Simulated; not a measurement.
# Cr2N2, r2SCAN +U: a self-consistent calculation at fixed positions

Program: an electronic-structure code (development build), plane waves with its own PAW datasets. The cell is a known structure type with other elements put in, at an estimated volume. It was generated, and needn't be a real material.

## Input

Lengths are in Å, energies in eV and positions fractional. Keys for the starting density, mixing and convergence are left out.

```yaml
crystal:
  lattice:
    - [2.13651964, 2.13651964, 0.0]
    - [-2.13651964, 2.13651964, 0.0]
    - [0.0, 0.0, 4.27303928]
  atoms:
    - { symbol: Cr, position: [0.0, 0.0, 0.0], spin: 3.0 }
    - { symbol: Cr, position: [0.5, 0.5, 0.5], spin: -3.0 }
    - { symbol: "N", position: [0.0, 0.0, 0.5] }
    - { symbol: "N", position: [0.5, 0.5, 0.0] }
kpoints:
  mp_grid: { grid: [6, 6, 4], shift: [0.5, 0.5, 0.0] }
magnetization:
  spin_polarized: true
scf:
  occupations: { method: fermi_dirac }
hamiltonian:
  pseudopotentials: { kind: paw }
  xc: r2scan
  hubbard:
    projectors: all-electron-ortho-atomic
    sites: [{ species: Cr, l: d, u_eff: 2.74 }]
basis:
  ecutwfc: 500
```

## Result

- Free energy: -7534.9179 eV per cell, -1883.7295 eV per atom (its zero depends on the PAW datasets)
- Energy extrapolated to zero smearing: -7534.9175 eV per cell
- Valence electrons: 38
- k-points at the start of the run: 18
- Spin: collinear
- Total spin moment of the cell: about 0.0 μB

Electrons near each atom are the smooth valence density's integral over a sphere (radii in Å: Cr 1.40, N 1.02). The spheres may overlap, only waves up to 11 Å⁻¹ are summed, and the values aren't ionic charges. The spin moments are the program's own, from other spheres that don't overlap.

| Atom | Electrons | Spin moment, μB |
|---|---|---|
| Cr 1 | 13.58 | 2.54 |
| Cr 2 | 13.58 | -2.54 |
| N 3 | 5.01 | 0.00 |
| N 4 | 5.01 | 0.00 |

Long-wave Fourier components of the smooth valence density, as its integral over the cell times exp(-iG·r), in electrons:

| h k l | d, Å | Re | Im |
|---|---|---|---|
| 0 1 1 | 2.467 | 10.4 | 0.00 |
| 0 1 -1 | 2.467 | 10.4 | 0.00 |
| 1 0 1 | 2.467 | 10.4 | 0.00 |
| 1 0 -1 | 2.467 | 10.4 | 0.00 |
| 0 0 2 | 2.136 | 18.8 | 0.00 |
| 1 1 0 | 2.136 | 18.8 | 0.00 |
| 1 -1 0 | 2.136 | 18.8 | 0.00 |
| 0 2 0 | 1.511 | 11.2 | 0.00 |
| 1 1 2 | 1.511 | 11.2 | 0.00 |
| 1 1 -2 | 1.511 | 11.2 | 0.00 |
| 1 -1 2 | 1.511 | 11.2 | 0.00 |
| 1 -1 -2 | 1.511 | 11.2 | 0.00 |
| 2 0 0 | 1.511 | 11.2 | 0.00 |
| 0 1 3 | 1.288 | 5.56 | 0.00 |

This state isn't known to be the ground state.
